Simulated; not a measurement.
# BeB, PBEsol: a self-consistent calculation at fixed positions

Program: an electronic-structure code (development build), plane waves with its own PAW datasets. The cell is a crystal's, with a point defect. It was generated, and needn't be a real material.

## Input

Lengths are in Å, energies in eV and positions fractional. Keys for the starting density, mixing and convergence are left out.

```yaml
crystal:
  lattice:
    - [0.040597, 2.371534, 2.417393]
    - [2.272655, 0.073087, 2.384903]
    - [2.325184, 2.391573, 0.020558]
  atoms:
    - { symbol: Be, position: [0.246401, 0.261024, 0.244847] }
    - { symbol: B, position: [0.007106, 0.993478, 0.016322] }
kpoints:
  mp_grid: { grid: [7, 7, 7], shift: [0.5, 0.0, 0.5] }
magnetization:
  spin_polarized: false
scf:
  occupations: { method: fermi_dirac }
  lower_state_search: "off"
hamiltonian:
  pseudopotentials: { kind: paw }
  xc: pbesol
basis:
  ecutwfc: 420
```

## Result

- Free energy: -239.6382 eV per cell, -119.8191 eV per atom (its zero depends on the PAW datasets)
- Energy extrapolated to zero smearing: -239.6174 eV per cell
- Valence electrons: 5
- k-points at the start of the run: 172
- Spin: not polarised

Electrons near each atom are the smooth valence density's integral over a sphere (radii in Å: Be 1.31, B 1.15). The spheres may overlap, only waves up to 11 Å⁻¹ are summed, and the values aren't ionic charges.

| Atom | Electrons |
|---|---|
| Be 1 | 1.96 |
| B 2 | 2.43 |

Long-wave Fourier components of the smooth valence density, as its integral over the cell times exp(-iG·r), in electrons:

| h k l | d, Å | Re | Im |
|---|---|---|---|
| 1 1 1 | 2.750 | 1.06 | 0.25 |
| 0 0 1 | 2.720 | 1.08 | -0.48 |
| 1 0 0 | 2.685 | 1.03 | -0.39 |
| 0 1 0 | 2.637 | 0.92 | -0.24 |
| 1 1 0 | 2.390 | 0.55 | 0.04 |
| 1 0 1 | 2.343 | 0.52 | -0.14 |
| 0 1 1 | 2.277 | 0.51 | -0.02 |
| 2 1 1 | 1.692 | 0.10 | -0.02 |
| 1 1 2 | 1.667 | 0.13 | -0.04 |
| 0 1 -1 | 1.655 | 0.09 | 0.03 |
| 1 0 -1 | 1.654 | 0.14 | 0.01 |
| 1 2 1 | 1.644 | 0.05 | 0.00 |
| 1 -1 0 | 1.601 | 0.07 | -0.02 |
| 2 2 1 | 1.444 | -0.01 | 0.09 |

This state isn't known to be the ground state.
